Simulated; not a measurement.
# Li4Cu2Er2, PBE +U: a self-consistent calculation at fixed positions

Program: an electronic-structure code (development build), plane waves with its own PAW datasets. The cell is a known structure type with other elements put in, at an estimated volume. It was generated, and needn't be a real material.

## Input

Lengths are in Å, energies in eV and positions fractional. Keys for the starting density, mixing and convergence are left out.

```yaml
crystal:
  lattice:
    - [2.50271414, 2.52973292, 0.0]
    - [2.50271414, -2.52973292, 0.0]
    - [0.0, 0.0, -9.17228474]
  atoms:
    - { symbol: Li, position: [0.25, 0.25, 0.0] }
    - { symbol: Li, position: [0.75, 0.75, 0.0] }
    - { symbol: Cu, position: [0.25, 0.25, 0.5] }
    - { symbol: Cu, position: [0.75, 0.75, 0.5] }
    - { symbol: Er, position: [0.25, 0.75, 0.76584] }
    - { symbol: Er, position: [0.75, 0.25, 0.23416] }
    - { symbol: Li, position: [0.25, 0.75, 0.3414] }
    - { symbol: Li, position: [0.75, 0.25, 0.6586] }
kpoints:
  mp_grid: { grid: [5, 5, 2], shift: [0.5, 0.5, 0.0] }
magnetization:
  spin_polarized: true
scf:
  occupations: { method: fermi_dirac }
hamiltonian:
  pseudopotentials: { kind: paw }
  xc: pbe
  hubbard:
    projectors: atomic
    sites:
      - { species: Cu, l: d, u_eff: 1.17 }
      - { species: Er, l: f, u_eff: 2.02 }
basis:
  ecutwfc: 420
```

## Result

- Free energy: -38239.5310 eV per cell, -4779.9414 eV per atom (its zero depends on the PAW datasets)
- Energy extrapolated to zero smearing: -38239.4013 eV per cell
- Valence electrons: 94
- k-points at the start of the run: 26 (the crystal's symmetry wasn't imposed)
- Spin: collinear
- Total spin moment of the cell: about 5.7 μB

Electrons near each atom are the smooth valence density's integral over a sphere (radii in Å: Li 1.40, Cu 1.40, Er 1.40). The spheres may overlap, only waves up to 11 Å⁻¹ are summed, and the values aren't ionic charges. The spin moments are the program's own, from other spheres that don't overlap.

| Atom | Electrons | Spin moment, μB |
|---|---|---|
| Li 1 | 2.92 | 0.00 |
| Li 2 | 2.92 | 0.00 |
| Cu 3 | 18.82 | 0.01 |
| Cu 4 | 18.82 | 0.01 |
| Er 5 | 20.08 | 2.64 |
| Er 6 | 20.08 | 2.64 |
| Li 7 | 3.54 | 0.01 |
| Li 8 | 3.54 | 0.01 |

Long-wave Fourier components of the smooth valence density, as its integral over the cell times exp(-iG·r), in electrons:

| h k l | d, Å | Re | Im |
|---|---|---|---|
| 0 0 1 | 9.172 | -30.2 | 0.00 |
| 0 0 2 | 4.586 | 1.35 | 0.00 |
| 0 1 1 | 3.317 | -27.2 | 0.00 |
| 0 1 -1 | 3.317 | 27.2 | 0.00 |
| 1 0 1 | 3.317 | 27.2 | 0.00 |
| 1 0 -1 | 3.317 | -27.2 | 0.00 |
| 0 0 3 | 3.057 | -30.3 | 0.00 |
| 0 1 2 | 2.811 | -8.63 | 0.00 |
| 0 1 -2 | 2.811 | 8.63 | 0.00 |
| 1 0 2 | 2.811 | 8.65 | 0.00 |
| 1 0 -2 | 2.811 | -8.63 | 0.00 |
| 1 -1 0 | 2.530 | 0.96 | 0.00 |
| 1 1 0 | 2.503 | -1.00 | 0.00 |
| 1 -1 1 | 2.439 | -23.6 | 0.00 |

This state isn't known to be the ground state. An open f shell has many self-consistent states, and a run often ends in a higher one.
